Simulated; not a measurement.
# TiSr3S, HSE06: a self-consistent calculation at fixed positions

Program: an electronic-structure code (development build), plane waves with its own PAW datasets. The cell is a known structure type with other elements put in, at an estimated volume. It was generated, and needn't be a real material.

## Input

Lengths are in Å, energies in eV and positions fractional. Keys for the starting density, mixing and convergence are left out.

```yaml
crystal:
  lattice:
    - [5.1509928, 0.0, 0.0]
    - [0.0, 5.1509928, 0.0]
    - [0.0, 0.0, 5.1509928]
  atoms:
    - { symbol: Ti, position: [0.5, 0.5, 0.5] }
    - { symbol: Sr, position: [0.5, 0.0, 0.0] }
    - { symbol: Sr, position: [0.0, 0.5, 0.0] }
    - { symbol: Sr, position: [0.0, 0.0, 0.5] }
    - { symbol: S, position: [0.0, 0.0, 0.0] }
kpoints:
  mp_grid: { grid: [2, 2, 2], shift: [0, 0, 0] }
magnetization:
  spin_polarized: false
scf:
  occupations: { method: fermi_dirac }
hamiltonian:
  pseudopotentials: { kind: paw }
  xc: hse06
basis:
  ecutwfc: 420
```

## Result

The hybrid ran on the mesh above. Its free energy and density were then corrected to a 4×4×4 mesh, by adding the change that a PBE run showed between the two meshes.

- Free energy: -14040.1394 eV per cell, -2808.0279 eV per atom (its zero depends on the PAW datasets)
- Valence electrons: 48
- k-points at the start of the run: 4
- Spin: not polarised

Electrons near each atom are the smooth valence density's integral over a sphere (radii in Å: Ti 1.40, Sr 1.40, S 1.32). The spheres may overlap, only waves up to 11 Å⁻¹ are summed, and the values aren't ionic charges.

| Atom | Electrons |
|---|---|
| Ti 1 | 10.42 |
| Sr 2 | 8.26 |
| Sr 3 | 8.26 |
| Sr 4 | 8.26 |
| S 5 | 5.86 |

Long-wave Fourier components of the smooth valence density, as its integral over the cell times exp(-iG·r), in electrons:

| h k l | d, Å | Re | Im |
|---|---|---|---|
| 0 0 1 | 5.151 | 2.16 | 0.00 |
| 0 1 0 | 5.151 | 2.16 | 0.00 |
| 1 0 0 | 5.151 | 2.16 | 0.00 |
| 0 1 1 | 3.642 | 6.10 | 0.00 |
| 0 1 -1 | 3.642 | 6.10 | 0.00 |
| 1 0 1 | 3.642 | 6.10 | 0.00 |
| 1 0 -1 | 3.642 | 6.10 | 0.00 |
| 1 1 0 | 3.642 | 6.10 | 0.00 |
| 1 -1 0 | 3.642 | 6.10 | 0.00 |
| 1 1 1 | 2.974 | -18.0 | 0.00 |
| 1 1 -1 | 2.974 | -18.0 | 0.00 |
| 1 -1 1 | 2.974 | -18.0 | 0.00 |
| 1 -1 -1 | 2.974 | -18.0 | 0.00 |
| 0 0 2 | 2.575 | 19.9 | 0.00 |

This state isn't known to be the ground state.
